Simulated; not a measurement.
# Bi2O4ILa, a composed functional: a self-consistent calculation at fixed positions

Program: an electronic-structure code (development build), plane waves with its own PAW datasets. The cell is a known structure type with other elements put in, at an estimated volume, with no exact symmetry. It was generated, and needn't be a real material.

## Input

Lengths are in Å, energies in eV and positions fractional. Keys for the starting density, mixing and convergence are left out.

```yaml
crystal:
  lattice:
    - [3.94497774, 0.03785809, 0.00059707]
    - [0.03785809, 3.89889936, -0.02318947]
    - [0.0014532, -0.05650175, 9.62215175]
  atoms:
    - { symbol: Bi, position: [0.500474, 0.516797, 0.73889] }
    - { symbol: Bi, position: [0.505695, 0.501003, 0.27244] }
    - { symbol: O, position: [0.506455, 0.997892, 0.85213] }
    - { symbol: O, position: [9.9e-05, 0.49663, 0.852234] }
    - { symbol: O, position: [0.483158, 0.003426, 0.133114] }
    - { symbol: O, position: [0.988192, 0.500145, 0.143129] }
    - { symbol: I, position: [0.003314, 0.999714, 0.503363] }
    - { symbol: La, position: [0.994853, 0.004708, 0.005397] }
kpoints:
  mp_grid: { grid: [5, 5, 2], shift: [0.0, 0.0, 0.5] }
magnetization:
  spin_polarized: false
scf:
  occupations: { method: cold, width: 0.1366 }
  lower_state_search: "off"
hamiltonian:
  pseudopotentials: { kind: paw }
  xc: { exchange: { pbe: 0.77, b88: 0.23 }, correlation: pbe }
basis:
  ecutwfc: 420
```

## Result

- Free energy: -40862.3063 eV per cell, -5107.7883 eV per atom (its zero depends on the PAW datasets)
- Energy extrapolated to zero smearing: -40862.3063 eV per cell
- Valence electrons: 82
- k-points at the start of the run: 25
- Spin: not polarised

Electrons near each atom are the smooth valence density's integral over a sphere (radii in Å: Bi 1.40, O 0.95, I 1.40, La 1.40). The spheres may overlap, only waves up to 11 Å⁻¹ are summed, and the values aren't ionic charges.

| Atom | Electrons |
|---|---|
| Bi 1 | 12.75 |
| Bi 2 | 12.60 |
| O 3 | 5.70 |
| O 4 | 5.69 |
| O 5 | 5.68 |
| O 6 | 5.68 |
| I 7 | 15.13 |
| La 8 | 8.46 |

Long-wave Fourier components of the smooth valence density, as the integral over the cell of the density times exp(-iG·r), in electrons:

| h k l | d, Å | Re | Im |
|---|---|---|---|
| 0 0 1 | 9.622 | 5.51 | 0.59 |
| 0 0 2 | 4.811 | -5.91 | 0.21 |
| 1 0 0 | 3.944 | -1.34 | 0.36 |
| 0 1 0 | 3.898 | -1.31 | 0.79 |
| 1 0 1 | 3.650 | -4.37 | 0.13 |
| 1 0 -1 | 3.649 | -4.46 | 0.63 |
| 0 1 -1 | 3.628 | -3.01 | -0.58 |
| 0 1 1 | 3.598 | -4.90 | -0.11 |
| 0 0 3 | 3.207 | -17.9 | -1.91 |
| 1 0 2 | 3.051 | 29.1 | -2.12 |
| 1 0 -2 | 3.050 | 29.8 | 1.25 |
| 0 1 -2 | 3.046 | 30.5 | 0.93 |
| 0 1 2 | 3.011 | 30.2 | -2.79 |
| 1 1 0 | 2.800 | 10.3 | -1.91 |

This state isn't known to be the ground state.
